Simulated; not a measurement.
# Au7K4Ge2, a composed functional: a self-consistent calculation at fixed positions

Program: an electronic-structure code (development build), plane waves with its own PAW datasets. The cell matches entry 1510586 of the Crystallography Open Database, at 0.971 times its volume per atom.

## Input

Lengths are in Å, energies in eV and positions fractional. Keys for the starting density, mixing and convergence are left out.

```yaml
crystal:
  lattice:
    - [6.348108, 0.0, 0.0]
    - [-3.174054, 5.497624, 0.0]
    - [0.0, -3.665079, 9.212728]
  atoms:
    - { symbol: Au, position: [0.0, 0.0, 0.0] }
    - { symbol: K, position: [0.189, 0.378, 0.567] }
    - { symbol: K, position: [0.811, 0.622, 0.433] }
    - { symbol: Au, position: [0.77663, 0.98606, 0.76269] }
    - { symbol: Au, position: [0.77663, 0.55326, 0.76269] }
    - { symbol: Au, position: [0.20943, 0.98606, 0.76269] }
    - { symbol: Au, position: [0.22337, 0.01394, 0.23731] }
    - { symbol: Au, position: [0.79057, 0.01394, 0.23731] }
    - { symbol: Au, position: [0.22337, 0.44674, 0.23731] }
    - { symbol: Ge, position: [0.4551, 0.9102, 0.3653] }
    - { symbol: Ge, position: [0.5449, 0.0898, 0.6347] }
    - { symbol: K, position: [0.3144, 0.6288, 0.9432] }
    - { symbol: K, position: [0.6856, 0.3712, 0.0568] }
kpoints:
  mp_grid: { grid: [4, 4, 2], shift: [0.0, 0.0, 0.5] }
magnetization:
  spin_polarized: false
scf:
  occupations: { method: cold, width: 0.0848 }
  lower_state_search: "off"
hamiltonian:
  pseudopotentials: { kind: paw }
  xc: { exchange: { pbe: 0.15, b88: 0.85 }, correlation: pbe }
basis:
  ecutwfc: 420
```

## Result

- Free energy: -107067.9915 eV per cell, -8235.9993 eV per atom (its zero depends on the PAW datasets)
- Energy extrapolated to zero smearing: -107067.9907 eV per cell
- Valence electrons: 197
- k-points at the start of the run: 10
- Spin: not polarised

Electrons near each atom are the smooth valence density's integral over a sphere (radii in Å: Au 1.40, K 1.40, Ge 1.40). The spheres may overlap, only waves up to 11 Å⁻¹ are summed, and the values aren't ionic charges.

| Atom | Electrons |
|---|---|
| Au 1 | 17.98 |
| K 2 | 7.83 |
| K 3 | 7.83 |
| Au 4 | 17.98 |
| Au 5 | 17.98 |
| Au 6 | 17.98 |
| Au 7 | 17.98 |
| Au 8 | 17.98 |
| Au 9 | 17.98 |
| Ge 10 | 13.37 |
| Ge 11 | 13.37 |
| K 12 | 7.85 |
| K 13 | 7.85 |

Long-wave Fourier components of the smooth valence density, as its integral over the cell times exp(-iG·r), in electrons:

| h k l | d, Å | Re | Im |
|---|---|---|---|
| 0 0 1 | 9.213 | 9.29 | 0.00 |
| 0 1 -1 | 5.392 | 11.3 | 0.00 |
| 1 0 0 | 5.392 | 11.3 | 0.00 |
| 1 -1 0 | 5.392 | 11.3 | 0.00 |
| 0 1 0 | 5.108 | 50.0 | 0.00 |
| 1 0 -1 | 5.108 | 50.0 | 0.00 |
| 1 -1 1 | 5.108 | 50.0 | 0.00 |
| 0 0 2 | 4.606 | -59.4 | 0.00 |
| 1 0 1 | 4.302 | -3.92 | 0.00 |
| 1 -1 -1 | 4.302 | -3.92 | 0.00 |
| 0 1 -2 | 4.302 | -3.92 | 0.00 |
| 0 1 1 | 3.898 | -0.67 | 0.00 |
| 1 0 -2 | 3.898 | -0.67 | 0.00 |
| 1 -1 2 | 3.898 | -0.67 | 0.00 |

This state isn't known to be the ground state.
